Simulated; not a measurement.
# Ni2B2Hf2Li2F6, revPBE: a self-consistent calculation at fixed positions

Program: an electronic-structure code (development build), plane waves with its own PAW datasets. The cell is a stack of two films. It was generated, and needn't be a real material.

## Input

Lengths are in Å, energies in eV and positions fractional. Keys for the starting density, mixing and convergence are left out.

```yaml
crystal:
  lattice:
    - [4.784377, -0.000527, 0.089378]
    - [2.392656, -4.452067, 0.07158]
    - [0.145759, -0.049345, 8.209605]
  atoms:
    - { symbol: Ni, position: [0.889887, 0.183712, 0.089913] }
    - { symbol: Ni, position: [0.371124, 0.185479, 0.068438] }
    - { symbol: B, position: [0.763172, 0.928095, 0.211579] }
    - { symbol: B, position: [0.017498, 0.422501, 0.228334] }
    - { symbol: Hf, position: [0.418356, 0.653984, 0.237106] }
    - { symbol: Hf, position: [0.490338, 0.840016, 0.588791] }
    - { symbol: Li, position: [0.811994, 0.202937, 0.863177] }
    - { symbol: Li, position: [0.155458, 0.513526, 0.860982] }
    - { symbol: F, position: [0.811167, 0.849375, 0.692514] }
    - { symbol: F, position: [0.481698, 0.535902, 0.70063] }
    - { symbol: F, position: [0.139392, 0.179171, 0.725233] }
    - { symbol: F, position: [0.845655, 0.515364, 0.421297] }
    - { symbol: F, position: [0.478621, 0.184028, 0.441855] }
    - { symbol: F, position: [0.147988, 0.856724, 0.42271] }
kpoints:
  mp_grid: { grid: [4, 4, 3], shift: [0.5, 0.5, 0.0] }
magnetization:
  spin_polarized: false
scf:
  occupations: { method: fermi_dirac, width: 0.0113 }
  lower_state_search: "off"
hamiltonian:
  pseudopotentials: { kind: paw }
  xc: revpbe
basis:
  ecutwfc: 420
```

## Result

- Free energy: -48733.9959 eV per cell, -3480.9997 eV per atom (its zero depends on the PAW datasets)
- Energy extrapolated to zero smearing: -48733.9943 eV per cell
- Valence electrons: 142
- k-points at the start of the run: 24
- Spin: not polarised

Electrons near each atom are the smooth valence density's integral over a sphere (radii in Å: Ni 1.38, B 1.15, Hf 1.40, Li 1.40, F 0.96). The spheres may overlap, only waves up to 11 Å⁻¹ are summed, and the values aren't ionic charges.

| Atom | Electrons |
|---|---|
| Ni 1 | 18.24 |
| Ni 2 | 17.93 |
| B 3 | 2.64 |
| B 4 | 2.79 |
| Hf 5 | 24.06 |
| Hf 6 | 25.03 |
| Li 7 | 3.79 |
| Li 8 | 2.92 |
| F 9 | 6.86 |
| F 10 | 6.89 |
| F 11 | 6.76 |
| F 12 | 6.75 |
| F 13 | 6.72 |
| F 14 | 6.82 |

Long-wave Fourier components of the smooth valence density, as its integral over the cell times exp(-iG·r), in electrons:

| h k l | d, Å | Re | Im |
|---|---|---|---|
| 0 0 1 | 8.205 | -7.33 | -18.4 |
| 0 1 0 | 4.452 | 10.8 | 4.64 |
| 1 0 0 | 4.213 | -31.9 | -11.2 |
| 1 1 0 | 4.213 | 5.75 | -26.3 |
| 0 0 2 | 4.103 | -2.74 | -39.8 |
| 0 1 1 | 3.933 | -4.68 | -28.6 |
| 0 1 -1 | 3.893 | 3.86 | -49.6 |
| 1 1 1 | 3.806 | 8.89 | -7.69 |
| 1 0 1 | 3.789 | 9.81 | 2.18 |
| 1 0 -1 | 3.708 | 23.9 | -4.88 |
| 1 1 -1 | 3.691 | 9.34 | 33.1 |
| 0 1 2 | 3.035 | 18.2 | -38.9 |
| 0 1 -2 | 2.999 | 22.3 | -4.39 |
| 1 1 2 | 2.996 | -37.7 | 7.76 |

This state isn't known to be the ground state.
